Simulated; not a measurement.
# As2K3NaO8, r2SCAN: a self-consistent calculation at fixed positions

Program: an electronic-structure code (development build), plane waves with its own PAW datasets. The cell is a known structure type with other elements put in, then strained and with its atoms displaced. It was generated, and needn't be a real material.

## Input

Lengths are in Å, energies in eV and positions fractional. Keys for the starting density, mixing and convergence are left out.

```yaml
crystal:
  lattice:
    - [2.963425, 5.250433, 0.100043]
    - [-3.012, 5.278477, 0.098997]
    - [0.001343, 0.147564, 7.71644]
  atoms:
    - { symbol: As, position: [0.343804, 0.337564, 0.268702] }
    - { symbol: As, position: [0.686149, 0.660994, 0.735167] }
    - { symbol: K, position: [0.32473, 0.337189, 0.835607] }
    - { symbol: K, position: [0.669428, 0.660509, 0.165629] }
    - { symbol: K, position: [0.006047, 0.983865, 0.494669] }
    - { symbol: Na, position: [7.5e-05, 0.992309, 0.002315] }
    - { symbol: O, position: [0.333841, 0.327199, 0.470533] }
    - { symbol: O, position: [0.649214, 0.680601, 0.516913] }
    - { symbol: O, position: [0.195371, 0.172877, 0.189112] }
    - { symbol: O, position: [0.647462, 0.172106, 0.193965] }
    - { symbol: O, position: [0.190314, 0.621154, 0.192826] }
    - { symbol: O, position: [0.379298, 0.806202, 0.805528] }
    - { symbol: O, position: [0.828945, 0.816404, 0.803291] }
    - { symbol: O, position: [0.801651, 0.369167, 0.79633] }
kpoints:
  mp_grid: { grid: [4, 4, 3], shift: [0.0, 0.0, 0.5] }
magnetization:
  spin_polarized: false
scf:
  occupations: { method: fermi_dirac }
  lower_state_search: "off"
hamiltonian:
  pseudopotentials: { kind: paw }
  xc: r2scan
basis:
  ecutwfc: 500
```

## Result

- Free energy: -20393.3503 eV per cell, -1456.6679 eV per atom (its zero depends on the PAW datasets)
- Energy extrapolated to zero smearing: -20393.1226 eV per cell
- Valence electrons: 114
- k-points at the start of the run: 26
- Spin: not polarised

Electrons near each atom are the smooth valence density's integral over a sphere (radii in Å: As 1.40, K 1.40, Na 1.40, O 0.95). The spheres may overlap, only waves up to 11 Å⁻¹ are summed, and the values aren't ionic charges.

| Atom | Electrons |
|---|---|
| As 1 | 17.70 |
| As 2 | 17.34 |
| K 3 | 7.81 |
| K 4 | 7.81 |
| K 5 | 7.79 |
| Na 6 | 8.29 |
| O 7 | 5.86 |
| O 8 | 5.65 |
| O 9 | 5.62 |
| O 10 | 5.75 |
| O 11 | 5.87 |
| O 12 | 5.73 |
| O 13 | 5.75 |
| O 14 | 5.83 |

Long-wave Fourier components of the smooth valence density, as its integral over the cell times exp(-iG·r), in electrons:

| h k l | d, Å | Re | Im |
|---|---|---|---|
| 0 0 1 | 7.712 | 5.94 | -0.61 |
| 1 1 0 | 5.261 | -8.09 | 2.17 |
| 0 1 0 | 5.217 | -9.08 | 1.33 |
| 1 0 0 | 5.175 | -8.64 | 0.76 |
| 1 1 1 | 4.425 | 27.3 | -1.43 |
| 0 1 1 | 4.358 | -18.3 | -1.03 |
| 1 0 1 | 4.336 | -17.8 | 2.00 |
| 0 1 -1 | 4.285 | 26.7 | 0.73 |
| 1 1 -1 | 4.271 | -17.6 | 1.48 |
| 1 0 -1 | 4.260 | 28.1 | -1.67 |
| 0 0 2 | 3.856 | -28.3 | 0.60 |
| 1 1 2 | 3.168 | 10.3 | -0.59 |
| 0 1 2 | 3.128 | 27.0 | 0.20 |
| 1 0 2 | 3.121 | 25.6 | -3.09 |

This state isn't known to be the ground state.
